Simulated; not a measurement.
# OCH, r2SCAN: a self-consistent calculation at fixed positions

Program: an electronic-structure code (development build), plane waves with its own PAW datasets. The system is an isolated atom, molecule or cluster in a periodic box.

## Input

Lengths are in Å, energies in eV and positions fractional. Keys for the starting density, mixing and convergence are left out.

```yaml
crystal:
  lattice:
    - [9.054746, 0.0, 0.0]
    - [0.0, 8.740401, 0.0]
    - [0.0, 0.0, 8.763592]
  atoms:
    - { symbol: O, position: [0.573940688, 0.548815263, 0.430460981], spin: 0.0 }
    - { symbol: C, position: [0.459353696, 0.551560222, 0.51035433], spin: 1.0 }
    - { symbol: H, position: [0.426059312, 0.448439778, 0.569539019], spin: 0.0 }
kpoints:
  mp_grid: { grid: [1, 1, 1], shift: [0.0, 0.0, 0.0] }
magnetization:
  spin_polarized: true
scf:
  occupations: { method: gaussian, width: 0.0243 }
hamiltonian:
  pseudopotentials: { kind: paw }
  xc: r2scan
basis:
  ecutwfc: 500
```

## Result

- Free energy: -832.8347 eV per cell, -277.6116 eV per atom (its zero depends on the PAW datasets)
- Energy extrapolated to zero smearing: -832.8347 eV per cell
- Valence electrons: 11
- k-points at the start of the run: 1
- Spin: collinear
- Total spin moment of the cell: about 1.0 μB

Electrons near each atom are the smooth valence density's integral over a sphere (radii in Å: O 0.95, C 1.06, H 0.66). The spheres may overlap, only waves up to 11 Å⁻¹ are summed, and the values aren't ionic charges. The spin moments are the program's own, from other spheres that don't overlap.

| Atom | Electrons | Spin moment, μB |
|---|---|---|
| O 1 | 5.80 | 0.19 |
| C 2 | 4.50 | 0.12 |
| H 3 | 0.86 | 0.07 |

Long-wave Fourier components of the smooth valence density, as its integral over the cell times exp(-iG·r), in electrons:

| h k l | d, Å | Re | Im |
|---|---|---|---|
| 1 0 0 | 9.055 | -9.59 | 1.35 |
| 0 0 1 | 8.764 | -9.78 | -1.93 |
| 0 1 0 | 8.740 | -9.87 | 2.74 |
| 1 0 1 | 6.297 | 9.87 | 0.54 |
| 1 0 -1 | 6.297 | 7.22 | -2.76 |
| 1 1 0 | 6.289 | 8.05 | -3.66 |
| 1 -1 0 | 6.289 | 9.19 | 1.11 |
| 0 1 1 | 6.189 | 9.55 | -0.68 |
| 0 1 -1 | 6.189 | 8.03 | -4.21 |
| 1 1 1 | 5.109 | -9.07 | 1.98 |
| 1 1 -1 | 5.109 | -5.36 | 4.40 |
| 1 -1 1 | 5.109 | -8.71 | -2.89 |
| 1 -1 -1 | 5.109 | -7.61 | 0.72 |
| 2 0 0 | 4.527 | 6.16 | -2.14 |

This state isn't known to be the ground state.
